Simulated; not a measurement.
# VCaO3, CAM-B3LYP: a self-consistent calculation at fixed positions

Program: an electronic-structure code (development build), plane waves with its own PAW datasets. The cell is a known structure type with other elements put in, at an estimated volume. It was generated, and needn't be a real material.

## Input

Lengths are in Å, energies in eV and positions fractional. Keys for the starting density, mixing and convergence are left out.

```yaml
crystal:
  lattice:
    - [3.94230069, 0.0, 0.0]
    - [0.0, 3.94230069, 0.0]
    - [0.0, 0.0, 3.94230069]
  atoms:
    - { symbol: V, position: [0.5, 0.5, 0.5], spin: 2.0 }
    - { symbol: Ca, position: [0.0, 0.0, 0.0], spin: 0.0 }
    - { symbol: O, position: [0.5, 0.5, 0.0], spin: 0.0 }
    - { symbol: O, position: [0.0, 0.5, 0.5], spin: 0.0 }
    - { symbol: O, position: [0.5, 0.0, 0.5], spin: 0.0 }
kpoints:
  mp_grid: { grid: [5, 5, 5], shift: [0, 0, 0] }
magnetization:
  spin_polarized: true
scf:
  occupations: { method: fermi_dirac, width: 0.0132 }
hamiltonian:
  pseudopotentials: { kind: paw }
  xc: cam_b3lyp
basis:
  ecutwfc: 420
```

## Result

- Free energy: -6454.4086 eV per cell, -1290.8817 eV per atom (its zero depends on the PAW datasets)
- Energy extrapolated to zero smearing: -6454.4086 eV per cell
- Valence electrons: 41
- k-points at the start of the run: 10
- Spin: collinear
- Total spin moment of the cell: about 1.0 μB

Electrons near each atom are the smooth valence density's integral over a sphere (radii in Å: V 1.40, Ca 1.40, O 0.95). The spheres may overlap, only waves up to 11 Å⁻¹ are summed, and the values aren't ionic charges. The spin moments are the program's own, from other spheres that don't overlap.

| Atom | Electrons | Spin moment, μB |
|---|---|---|
| V 1 | 12.85 | 0.82 |
| Ca 2 | 8.24 | 0.00 |
| O 3 | 5.73 | 0.00 |
| O 4 | 5.73 | 0.00 |
| O 5 | 5.73 | 0.00 |

Long-wave Fourier components of the smooth valence density, as its integral over the cell times exp(-iG·r), in electrons:

| h k l | d, Å | Re | Im |
|---|---|---|---|
| 0 0 1 | 3.942 | -7.95 | 0.00 |
| 0 1 0 | 3.942 | -7.95 | 0.00 |
| 1 0 0 | 3.942 | -7.95 | 0.00 |
| 0 1 1 | 2.788 | 8.56 | 0.00 |
| 0 1 -1 | 2.788 | 8.45 | 0.00 |
| 1 0 1 | 2.788 | 8.45 | 0.00 |
| 1 0 -1 | 2.788 | 8.56 | 0.00 |
| 1 1 0 | 2.788 | 8.56 | 0.00 |
| 1 -1 0 | 2.788 | 8.45 | 0.00 |
| 1 1 1 | 2.276 | 8.55 | 0.00 |
| 1 1 -1 | 2.276 | 8.55 | 0.00 |
| 1 -1 1 | 2.276 | 8.65 | 0.00 |
| 1 -1 -1 | 2.276 | 8.55 | 0.00 |
| 0 0 2 | 1.971 | 17.9 | 0.00 |

This state isn't known to be the ground state. A hybrid can settle in a wrong state on a partly filled d or f shell, so these values are doubtful.
